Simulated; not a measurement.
# Al2Ge4N4, PBE with spin-orbit coupling: a self-consistent calculation at fixed positions

Program: an electronic-structure code (development build), plane waves with its own PAW datasets. The cell is a known structure type with other elements put in, at an estimated volume. It was generated, and needn't be a real material.

## Input

Lengths are in Å, energies in eV and positions fractional. Keys for the starting density, mixing and convergence are left out.

```yaml
crystal:
  lattice:
    - [0.0, 4.764598, 0.0]
    - [4.24427, -2.382299, 0.0]
    - [1.655684, 0.0, -6.298109]
  atoms:
    - { symbol: Al, position: [0.1636, 0.0, 0.25] }
    - { symbol: Al, position: [0.8364, 0.0, 0.75] }
    - { symbol: Ge, position: [0.268, 0.277, 0.5016] }
    - { symbol: Ge, position: [0.991, 0.723, 0.9984] }
    - { symbol: Ge, position: [0.732, 0.723, 0.4984] }
    - { symbol: Ge, position: [0.009, 0.277, 0.0016] }
    - { symbol: "N", position: [0.48513, 0.71052, 0.14741] }
    - { symbol: "N", position: [0.77461, 0.28948, 0.35259] }
    - { symbol: "N", position: [0.51487, 0.28948, 0.85259] }
    - { symbol: "N", position: [0.22539, 0.71052, 0.64741] }
kpoints:
  mp_grid: { grid: [5, 5, 3], shift: [0.0, 0.5, 0.0] }
magnetization:
  noncollinear: true
  spin_orbit: true
scf:
  occupations: { method: fermi_dirac, width: 0.0997 }
hamiltonian:
  pseudopotentials: { kind: paw_fr }
  xc: pbe
basis:
  ecutwfc: 420
```

## Result

- Free energy: -19772.1493 eV per cell, -1977.2149 eV per atom (its zero depends on the PAW datasets)
- Energy extrapolated to zero smearing: -19772.0309 eV per cell
- Valence electrons: 82
- k-points at the start of the run: 24
- Spin: spinor wavefunctions, with every site's spin moment under 0.01 μB

Electrons near each atom are the smooth valence density's integral over a sphere (radii in Å: Al 1.40, Ge 1.40, N 1.02). The spheres may overlap, only waves up to 11 Å⁻¹ are summed, and the values aren't ionic charges.

| Atom | Electrons |
|---|---|
| Al 1 | 2.67 |
| Al 2 | 2.67 |
| Ge 3 | 13.30 |
| Ge 4 | 13.30 |
| Ge 5 | 13.30 |
| Ge 6 | 13.30 |
| N 7 | 4.40 |
| N 8 | 4.40 |
| N 9 | 4.40 |
| N 10 | 4.40 |

Long-wave Fourier components of the smooth valence density, as its integral over the cell times exp(-iG·r), in electrons:

| h k l | d, Å | Re | Im |
|---|---|---|---|
| 1 0 0 | 4.121 | 14.3 | 0.00 |
| 1 -1 0 | 4.121 | 14.3 | 0.00 |
| 0 1 0 | 4.105 | -9.04 | 0.00 |
| 1 0 1 | 3.670 | 22.5 | 0.00 |
| 1 -1 -1 | 3.670 | -22.5 | 0.00 |
| 1 0 -1 | 3.263 | 13.3 | 0.00 |
| 1 -1 1 | 3.263 | -13.3 | 0.00 |
| 0 0 2 | 3.149 | 34.5 | 0.00 |
| 0 1 2 | 2.877 | 5.17 | 0.00 |
| 1 0 2 | 2.672 | 10.4 | 0.00 |
| 1 -1 -2 | 2.672 | 10.4 | 0.00 |
| 1 1 1 | 2.402 | 4.62 | 0.00 |
| 1 -2 -1 | 2.402 | -4.62 | 0.00 |
| 2 -1 0 | 2.382 | -2.27 | 0.00 |

A later search on this cell and these settings reached a state 1.0 meV per atom lower, so the state above isn't the ground state.
